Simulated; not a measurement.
# Ge2Ru2Yb, PBE: a self-consistent calculation at fixed positions

Program: an electronic-structure code (development build), plane waves with its own PAW datasets. The cell is strained, with displaced atoms. It was generated, and needn't be a real material.

## Input

Lengths are in Å, energies in eV and positions fractional. Keys for the starting density, mixing and convergence are left out.

```yaml
crystal:
  lattice:
    - [-0.021818, 4.236784, 0.004947]
    - [4.242312, -0.021818, -0.008971]
    - [2.120667, 2.101738, -4.948365]
  atoms:
    - { symbol: Ge, position: [0.380952, 0.377215, 0.250937] }
    - { symbol: Ge, position: [0.624247, 0.628302, 0.745954] }
    - { symbol: Ru, position: [0.743317, 0.24594, 0.511545] }
    - { symbol: Ru, position: [0.242765, 0.742739, 0.510385] }
    - { symbol: Yb, position: [0.993477, 0.004973, 0.005923] }
kpoints:
  mp_grid: { grid: [5, 5, 4], shift: [0.0, 0.5, 0.0] }
magnetization:
  spin_polarized: false
scf:
  occupations: { method: gaussian, width: 0.0443 }
  lower_state_search: "off"
hamiltonian:
  pseudopotentials: { kind: paw }
  xc: pbe
basis:
  ecutwfc: 420
```

## Result

- Free energy: -34144.9145 eV per cell, -6828.9829 eV per atom (its zero depends on the PAW datasets)
- Energy extrapolated to zero smearing: -34144.9118 eV per cell
- Valence electrons: 84
- k-points at the start of the run: 51
- Spin: not polarised

Electrons near each atom are the smooth valence density's integral over a sphere (radii in Å: Ge 1.40, Ru 1.40, Yb 1.40). The spheres may overlap, only waves up to 11 Å⁻¹ are summed, and the values aren't ionic charges.

| Atom | Electrons |
|---|---|
| Ge 1 | 13.43 |
| Ge 2 | 13.58 |
| Ru 3 | 15.36 |
| Ru 4 | 15.36 |
| Yb 5 | 21.98 |

Long-wave Fourier components of the smooth valence density, as its integral over the cell times exp(-iG·r), in electrons:

| h k l | d, Å | Re | Im |
|---|---|---|---|
| 0 0 1 | 4.946 | -6.39 | 1.06 |
| 0 1 1 | 3.905 | 3.64 | -1.18 |
| 1 0 0 | 3.898 | 2.86 | 1.03 |
| 0 1 0 | 3.893 | 2.97 | -0.33 |
| 1 0 1 | 3.891 | 3.62 | 0.17 |
| 1 -1 0 | 3.013 | 16.4 | 1.05 |
| 1 1 1 | 2.982 | 16.4 | -1.12 |
| 0 1 2 | 2.609 | 27.5 | -1.53 |
| 1 0 -1 | 2.605 | 27.4 | 0.85 |
| 1 0 2 | 2.599 | 28.3 | -0.47 |
| 0 1 -1 | 2.598 | 27.8 | -0.24 |
| 1 -1 -1 | 2.579 | 31.4 | 2.89 |
| 1 -1 1 | 2.568 | 30.5 | -0.48 |
| 1 1 2 | 2.556 | 30.2 | -1.89 |

This state isn't known to be the ground state.
